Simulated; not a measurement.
# I2Eu4O, a composed functional: a self-consistent calculation at fixed positions

Program: an electronic-structure code (development build), plane waves with its own PAW datasets. The cell is a known structure type with other elements put in, at an estimated volume. It was generated, and needn't be a real material.

## Input

Lengths are in Å, energies in eV and positions fractional. Keys for the starting density, mixing and convergence are left out.

```yaml
crystal:
  lattice:
    - [0.0, 5.1017903, 0.0]
    - [5.1017903, 0.0, 0.0]
    - [2.55089515, 2.55089515, -8.73751051]
  atoms:
    - { symbol: I, position: [0.357, 0.357, 0.286] }
    - { symbol: I, position: [0.643, 0.643, 0.714] }
    - { symbol: Eu, position: [0.155, 0.155, 0.69] }
    - { symbol: Eu, position: [0.845, 0.845, 0.31] }
    - { symbol: Eu, position: [0.5, 0.0, 0.0] }
    - { symbol: Eu, position: [0.0, 0.5, 0.0] }
    - { symbol: O, position: [0.0, 0.0, 0.0] }
kpoints:
  mp_grid: { grid: [4, 4, 2], shift: [0.5, 0.5, 0.5] }
magnetization:
  spin_polarized: false
scf:
  occupations: { method: fermi_dirac }
  lower_state_search: "off"
hamiltonian:
  pseudopotentials: { kind: paw }
  xc: { exchange: { rpw86: 0.13, b88: 0.87 }, correlation: vwn5 }
basis:
  ecutwfc: 420
```

## Result

- Free energy: -51248.6794 eV per cell, -7321.2399 eV per atom (its zero depends on the PAW datasets)
- Energy extrapolated to zero smearing: -51247.8727 eV per cell
- Valence electrons: 108
- k-points at the start of the run: 10
- Spin: not polarised

Electrons near each atom are the smooth valence density's integral over a sphere (radii in Å: I 1.40, Eu 1.40, O 0.95). The spheres may overlap, only waves up to 11 Å⁻¹ are summed, and the values aren't ionic charges.

| Atom | Electrons |
|---|---|
| I 1 | 15.12 |
| I 2 | 15.12 |
| Eu 3 | 14.82 |
| Eu 4 | 14.82 |
| Eu 5 | 14.88 |
| Eu 6 | 14.88 |
| O 7 | 5.61 |

Long-wave Fourier components of the smooth valence density, as its integral over the cell times exp(-iG·r), in electrons:

| h k l | d, Å | Re | Im |
|---|---|---|---|
| 0 0 1 | 8.738 | 18.6 | 0.00 |
| 0 1 0 | 4.897 | 3.34 | 0.00 |
| 0 1 1 | 4.897 | 3.34 | 0.00 |
| 1 0 0 | 4.897 | 3.34 | 0.00 |
| 1 0 1 | 4.897 | 3.34 | 0.00 |
| 0 0 2 | 4.369 | -11.2 | 0.00 |
| 0 1 2 | 3.838 | 4.29 | 0.00 |
| 0 1 -1 | 3.838 | 4.29 | 0.00 |
| 1 0 2 | 3.838 | 4.29 | 0.00 |
| 1 0 -1 | 3.838 | 4.29 | 0.00 |
| 1 1 1 | 3.607 | 28.3 | 0.00 |
| 1 -1 0 | 3.607 | 28.3 | 0.00 |
| 1 1 0 | 3.334 | -29.1 | 0.00 |
| 1 1 2 | 3.334 | -29.1 | 0.00 |

A later search on this cell and these settings reached a state 15 meV per atom lower, so the state above isn't the ground state.
